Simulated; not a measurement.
# Ni3Zr, HSE06: a self-consistent calculation at fixed positions

Program: an electronic-structure code (development build), plane waves with its own PAW datasets. The cell is a known structure type with other elements put in, at an estimated volume. It was generated, and needn't be a real material.

## Input

Lengths are in Å, energies in eV and positions fractional. Keys for the starting density, mixing and convergence are left out.

```yaml
crystal:
  lattice:
    - [3.701916, 0.0, 0.0]
    - [0.0, 3.701916, 0.0]
    - [0.0, 0.0, 3.701916]
  atoms:
    - { symbol: Ni, position: [0.0, 0.5, 0.5], spin: 2.0 }
    - { symbol: Ni, position: [0.5, 0.0, 0.5], spin: 2.0 }
    - { symbol: Ni, position: [0.5, 0.5, 0.0], spin: 2.0 }
    - { symbol: Zr, position: [0.0, 0.0, 0.0] }
kpoints:
  mp_grid: { grid: [3, 3, 3], shift: [0, 0, 0] }
magnetization:
  spin_polarized: true
scf:
  occupations: { method: fermi_dirac }
hamiltonian:
  pseudopotentials: { kind: paw }
  xc: hse06
basis:
  ecutwfc: 420
```

## Result

The hybrid ran on the mesh above. Its free energy and density were then corrected to a 5×5×5 mesh, by adding the change that a PBE run showed between the two meshes.

- Free energy: -21700.6178 eV per cell, -5425.1544 eV per atom (its zero depends on the PAW datasets)
- Valence electrons: 66
- k-points at the start of the run: 4
- Spin: collinear, with every site's spin moment under 0.01 μB

Electrons near each atom are the smooth valence density's integral over a sphere (radii in Å: Ni 1.38, Zr 1.40). The spheres may overlap, only waves up to 11 Å⁻¹ are summed, and the values aren't ionic charges.

| Atom | Electrons |
|---|---|
| Ni 1 | 18.00 |
| Ni 2 | 18.00 |
| Ni 3 | 18.00 |
| Zr 4 | 10.22 |

Long-wave Fourier components of the smooth valence density, as the integral over the cell of the density times exp(-iG·r), in electrons:

| h k l | d, Å | Re | Im |
|---|---|---|---|
| 0 0 1 | 3.702 | -7.67 | 0.00 |
| 0 1 0 | 3.702 | -7.67 | 0.00 |
| 1 0 0 | 3.702 | -7.67 | 0.00 |
| 0 1 1 | 2.618 | -7.78 | 0.00 |
| 0 1 -1 | 2.618 | -7.78 | 0.00 |
| 1 0 1 | 2.618 | -7.78 | 0.00 |
| 1 0 -1 | 2.618 | -7.78 | 0.00 |
| 1 1 0 | 2.618 | -7.78 | 0.00 |
| 1 -1 0 | 2.618 | -7.78 | 0.00 |
| 1 1 1 | 2.137 | 36.7 | 0.00 |
| 1 1 -1 | 2.137 | 36.7 | 0.00 |
| 1 -1 1 | 2.137 | 36.7 | 0.00 |
| 1 -1 -1 | 2.137 | 36.7 | 0.00 |
| 0 0 2 | 1.851 | 32.1 | 0.00 |

This state isn't known to be the ground state.
